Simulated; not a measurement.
# Cr2LuGe2, a composed functional: a self-consistent calculation at fixed positions

Program: an electronic-structure code (development build), plane waves with its own PAW datasets. The cell is a known structure type with other elements put in, at an estimated volume. It was generated, and needn't be a real material.

## Input

Lengths are in Å, energies in eV and positions fractional. Keys for the starting density, mixing and convergence are left out.

```yaml
crystal:
  lattice:
    - [4.06355997, 0.0, 0.0]
    - [-2.03177999, 3.51915079, 0.0]
    - [0.0, 0.0, 6.46164716]
  atoms:
    - { symbol: Cr, position: [0.3333, 0.6667, 0.6415] }
    - { symbol: Cr, position: [0.6667, 0.3333, 0.3585] }
    - { symbol: Lu, position: [0.0, 0.0, 0.0] }
    - { symbol: Ge, position: [0.3333, 0.6667, 0.25137] }
    - { symbol: Ge, position: [0.6667, 0.3333, 0.74863] }
kpoints:
  mp_grid: { grid: [5, 5, 3], shift: [0.0, 0.0, 0.5] }
magnetization:
  spin_polarized: false
scf:
  occupations: { method: fermi_dirac }
  lower_state_search: "off"
hamiltonian:
  pseudopotentials: { kind: paw }
  xc: { exchange: r2scan, correlation: pbe }
basis:
  ecutwfc: 500
```

## Result

- Free energy: -30109.7690 eV per cell, -6021.9538 eV per atom (its zero depends on the PAW datasets)
- Energy extrapolated to zero smearing: -30109.6563 eV per cell
- Valence electrons: 81
- k-points at the start of the run: 24
- Spin: not polarised

Electrons near each atom are the smooth valence density's integral over a sphere (radii in Å: Cr 1.40, Lu 1.40, Ge 1.40). The spheres may overlap, only waves up to 11 Å⁻¹ are summed, and the values aren't ionic charges.

| Atom | Electrons |
|---|---|
| Cr 1 | 13.27 |
| Cr 2 | 13.27 |
| Lu 3 | 22.83 |
| Ge 4 | 13.38 |
| Ge 5 | 13.38 |

Long-wave Fourier components of the smooth valence density, as its integral over the cell times exp(-iG·r), in electrons:

| h k l | d, Å | Re | Im |
|---|---|---|---|
| 0 0 1 | 6.462 | 6.44 | 0.00 |
| 0 1 0 | 3.519 | -2.23 | 0.00 |
| 1 0 0 | 3.519 | -2.23 | 0.00 |
| 1 -1 0 | 3.519 | -2.25 | 0.00 |
| 0 0 2 | 3.231 | -6.45 | 0.00 |
| 0 1 1 | 3.091 | 27.8 | 0.00 |
| 0 1 -1 | 3.091 | 19.2 | 0.00 |
| 1 0 1 | 3.091 | 19.2 | 0.00 |
| 1 0 -1 | 3.091 | 27.8 | 0.00 |
| 1 -1 1 | 3.091 | 27.8 | 0.00 |
| 1 -1 -1 | 3.091 | 19.2 | 0.00 |
| 0 1 2 | 2.380 | 37.5 | 0.00 |
| 0 1 -2 | 2.380 | 11.8 | 0.00 |
| 1 0 2 | 2.380 | 11.8 | 0.00 |

This state isn't known to be the ground state.
